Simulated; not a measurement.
# Cl8Tl2NiHg2, PBE: a self-consistent calculation at fixed positions

Program: an electronic-structure code (development build), plane waves with its own PAW datasets. The cell is a known structure type with other elements put in, then strained and with its atoms displaced. It was generated, and needn't be a real material.

## Input

Lengths are in Å, energies in eV and positions fractional. Keys for the starting density, mixing and convergence are left out.

```yaml
crystal:
  lattice:
    - [5.723183, 3.428459, 0.134856]
    - [5.674141, -3.345669, 0.114674]
    - [3.035379, -0.004088, -9.451717]
  atoms:
    - { symbol: Cl, position: [0.928485, 0.90477, 0.70091] }
    - { symbol: Cl, position: [0.090691, 0.079667, 0.306874] }
    - { symbol: Tl, position: [0.373876, 0.41104, 0.820882] }
    - { symbol: Tl, position: [0.597003, 0.600802, 0.172787] }
    - { symbol: Ni, position: [0.010465, 0.008028, 0.004813] }
    - { symbol: Cl, position: [0.354013, 0.346977, 0.489296] }
    - { symbol: Cl, position: [0.658433, 0.646327, 0.513414] }
    - { symbol: Hg, position: [0.150255, 0.12024, 0.593104] }
    - { symbol: Hg, position: [0.875764, 0.868234, 0.405048] }
    - { symbol: Cl, position: [0.89568, 0.382714, 0.87238] }
    - { symbol: Cl, position: [0.628173, 0.105929, 0.125959] }
    - { symbol: Cl, position: [0.104617, 0.627246, 0.125754] }
    - { symbol: Cl, position: [0.383966, 0.891593, 0.86472] }
kpoints:
  mp_grid: { grid: [3, 3, 2], shift: [0.0, 0.0, 0.0] }
magnetization:
  spin_polarized: false
scf:
  occupations: { method: fermi_dirac, width: 0.0402 }
  lower_state_search: "off"
hamiltonian:
  pseudopotentials: { kind: paw }
  xc: pbe
basis:
  ecutwfc: 420
```

## Result

- Free energy: -64999.8469 eV per cell, -4999.9882 eV per atom (its zero depends on the PAW datasets)
- Energy extrapolated to zero smearing: -64999.8362 eV per cell
- Valence electrons: 140
- k-points at the start of the run: 10
- Spin: not polarised

Electrons near each atom are the smooth valence density's integral over a sphere (radii in Å: Cl 1.28, Tl 1.40, Ni 1.38, Hg 1.40). The spheres may overlap, only waves up to 11 Å⁻¹ are summed, and the values aren't ionic charges.

| Atom | Electrons |
|---|---|
| Cl 1 | 6.15 |
| Cl 2 | 6.18 |
| Tl 3 | 11.09 |
| Tl 4 | 11.08 |
| Ni 5 | 17.28 |
| Cl 6 | 6.18 |
| Cl 7 | 6.15 |
| Hg 8 | 18.46 |
| Hg 9 | 18.47 |
| Cl 10 | 6.16 |
| Cl 11 | 6.14 |
| Cl 12 | 6.16 |
| Cl 13 | 6.14 |

Long-wave Fourier components of the smooth valence density, as its integral over the cell times exp(-iG·r), in electrons:

| h k l | d, Å | Re | Im |
|---|---|---|---|
| 0 0 1 | 9.516 | -2.39 | 0.06 |
| 1 0 0 | 5.798 | 26.9 | -4.40 |
| 0 1 0 | 5.718 | 26.8 | 1.37 |
| 1 1 0 | 5.463 | 17.7 | -1.33 |
| 1 1 1 | 5.457 | 29.5 | -4.22 |
| 1 0 1 | 5.309 | 15.8 | -0.26 |
| 0 1 1 | 5.271 | 10.5 | -1.71 |
| 0 0 2 | 4.758 | 17.6 | -1.09 |
| 1 0 -1 | 4.657 | -24.3 | 1.24 |
| 0 1 -1 | 4.599 | -23.4 | 0.20 |
| 1 1 -1 | 4.245 | 11.1 | 0.93 |
| 1 1 2 | 4.235 | -14.4 | -3.16 |
| 1 0 2 | 3.975 | 11.6 | 2.00 |
| 0 1 2 | 3.969 | 12.5 | -2.75 |

This state isn't known to be the ground state.
